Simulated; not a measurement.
# Ru2VGa, a composed functional: a self-consistent calculation at fixed positions

Program: an electronic-structure code (development build), plane waves with its own PAW datasets. The cell is a known structure type with other elements put in, then strained and with its atoms displaced. It was generated, and needn't be a real material.

## Input

Lengths are in Å, energies in eV and positions fractional. Keys for the starting density, mixing and convergence are left out.

```yaml
crystal:
  lattice:
    - [0.006066, 3.056193, 3.074873]
    - [3.066553, -0.000997, 3.081937]
    - [3.045459, 3.042163, 0.020096]
  atoms:
    - { symbol: Ru, position: [0.262648, 0.2551, 0.22579] }
    - { symbol: Ru, position: [0.721074, 0.774049, 0.745973] }
    - { symbol: V, position: [0.526553, 0.478498, 0.520156] }
    - { symbol: Ga, position: [0.013111, 0.979721, 0.021263] }
kpoints:
  mp_grid: { grid: [3, 3, 3], shift: [0, 0, 0] }
magnetization:
  spin_polarized: false
scf:
  occupations: { method: cold, width: 0.0127 }
hamiltonian:
  pseudopotentials: { kind: paw }
  xc: { exchange: pbe, correlation: pbe, exx: { coeff: 0.122 } }
basis:
  ecutwfc: 420
```

## Result

The hybrid ran on the mesh above. Its free energy and density were then corrected to a 5×5×5 mesh, by adding the change that a PBE run showed between the two meshes.

- Free energy: -18455.2824 eV per cell, -4613.8206 eV per atom (its zero depends on the PAW datasets)
- Valence electrons: 58
- k-points at the start of the run: 14
- Spin: not polarised

Electrons near each atom are the smooth valence density's integral over a sphere (radii in Å: Ru 1.40, V 1.40, Ga 1.40). The spheres may overlap, only waves up to 11 Å⁻¹ are summed, and the values aren't ionic charges.

| Atom | Electrons |
|---|---|
| Ru 1 | 15.31 |
| Ru 2 | 15.29 |
| V 3 | 12.32 |
| Ga 4 | 12.41 |

Long-wave Fourier components of the smooth valence density, as the integral over the cell of the density times exp(-iG·r), in electrons:

| h k l | d, Å | Re | Im |
|---|---|---|---|
| 0 1 0 | 3.541 | 1.97 | -0.12 |
| 1 1 1 | 3.539 | 0.90 | 0.60 |
| 1 0 0 | 3.530 | -2.15 | 0.58 |
| 0 0 1 | 3.509 | 2.04 | -0.01 |
| 1 1 0 | 3.068 | -2.08 | 0.95 |
| 0 1 1 | 3.053 | -1.95 | 0.07 |
| 1 0 1 | 3.050 | -2.41 | -7.20 |
| 1 2 1 | 2.174 | 26.6 | -0.42 |
| 2 1 1 | 2.168 | 25.9 | -1.94 |
| 1 -1 0 | 2.163 | 25.7 | -1.54 |
| 0 1 -1 | 2.158 | 25.7 | 1.15 |
| 1 0 -1 | 2.155 | 26.1 | -0.35 |
| 1 1 2 | 2.152 | 25.7 | -1.57 |
| 2 2 1 | 1.854 | 0.73 | 0.67 |

This state isn't known to be the ground state.
